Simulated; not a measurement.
# Bi2Au2K4, PBE: a self-consistent calculation at fixed positions

Program: an electronic-structure code (development build), plane waves with its own PAW datasets. The cell is a known structure type with other elements put in, then strained and with its atoms displaced. It was generated, and needn't be a real material.

## Input

Lengths are in Å, energies in eV and positions fractional. Keys for the starting density, mixing and convergence are left out.

```yaml
crystal:
  lattice:
    - [5.302365, 3.868146, 0.128191]
    - [5.428454, -4.027035, 0.124608]
    - [-0.151536, -0.002707, -6.396935]
  atoms:
    - { symbol: Bi, position: [0.220023, 0.777675, 0.773202] }
    - { symbol: Bi, position: [0.771491, 0.233508, 0.252134] }
    - { symbol: Au, position: [0.487272, 0.47763, 0.994871] }
    - { symbol: Au, position: [0.507513, 0.502015, 0.501069] }
    - { symbol: K, position: [0.661296, 0.971739, 0.748486] }
    - { symbol: K, position: [0.33436, 0.012843, 0.221935] }
    - { symbol: K, position: [0.987878, 0.668424, 0.26886] }
    - { symbol: K, position: [0.012175, 0.335035, 0.756354] }
kpoints:
  mp_grid: { grid: [3, 3, 3], shift: [0.0, 0.5, 0.0] }
magnetization:
  spin_polarized: false
scf:
  occupations: { method: fermi_dirac }
  lower_state_search: "off"
hamiltonian:
  pseudopotentials: { kind: paw }
  xc: pbe
basis:
  ecutwfc: 420
```

## Result

- Free energy: -57246.0464 eV per cell, -7155.7558 eV per atom (its zero depends on the PAW datasets)
- Energy extrapolated to zero smearing: -57246.0455 eV per cell
- Valence electrons: 104
- k-points at the start of the run: 14
- Spin: not polarised

Electrons near each atom are the smooth valence density's integral over a sphere (radii in Å: Bi 1.40, Au 1.40, K 1.40). The spheres may overlap, only waves up to 11 Å⁻¹ are summed, and the values aren't ionic charges.

| Atom | Electrons |
|---|---|
| Bi 1 | 13.00 |
| Bi 2 | 13.03 |
| Au 3 | 17.87 |
| Au 4 | 17.83 |
| K 5 | 7.84 |
| K 6 | 7.85 |
| K 7 | 7.84 |
| K 8 | 7.84 |

Long-wave Fourier components of the smooth valence density, as the integral over the cell of the density times exp(-iG·r), in electrons:

| h k l | d, Å | Re | Im |
|---|---|---|---|
| 0 1 0 | 6.451 | -22.9 | -1.47 |
| 0 0 1 | 6.392 | 2.36 | 0.71 |
| 1 0 0 | 6.264 | -22.4 | -0.57 |
| 1 1 0 | 5.359 | 39.4 | 1.93 |
| 0 1 -1 | 4.603 | 14.1 | -1.69 |
| 1 0 -1 | 4.540 | -12.4 | -4.66 |
| 0 1 1 | 4.481 | -10.3 | -1.59 |
| 1 0 1 | 4.410 | 10.7 | -4.98 |
| 1 1 -1 | 4.205 | 0.68 | 2.67 |
| 1 1 1 | 4.014 | 0.72 | 1.92 |
| 1 -1 0 | 3.946 | -1.33 | -2.47 |
| 1 -1 -1 | 3.361 | 13.2 | -2.05 |
| 1 -1 1 | 3.355 | -15.9 | 0.14 |
| 1 2 0 | 3.293 | -34.8 | -4.37 |

This state isn't known to be the ground state.
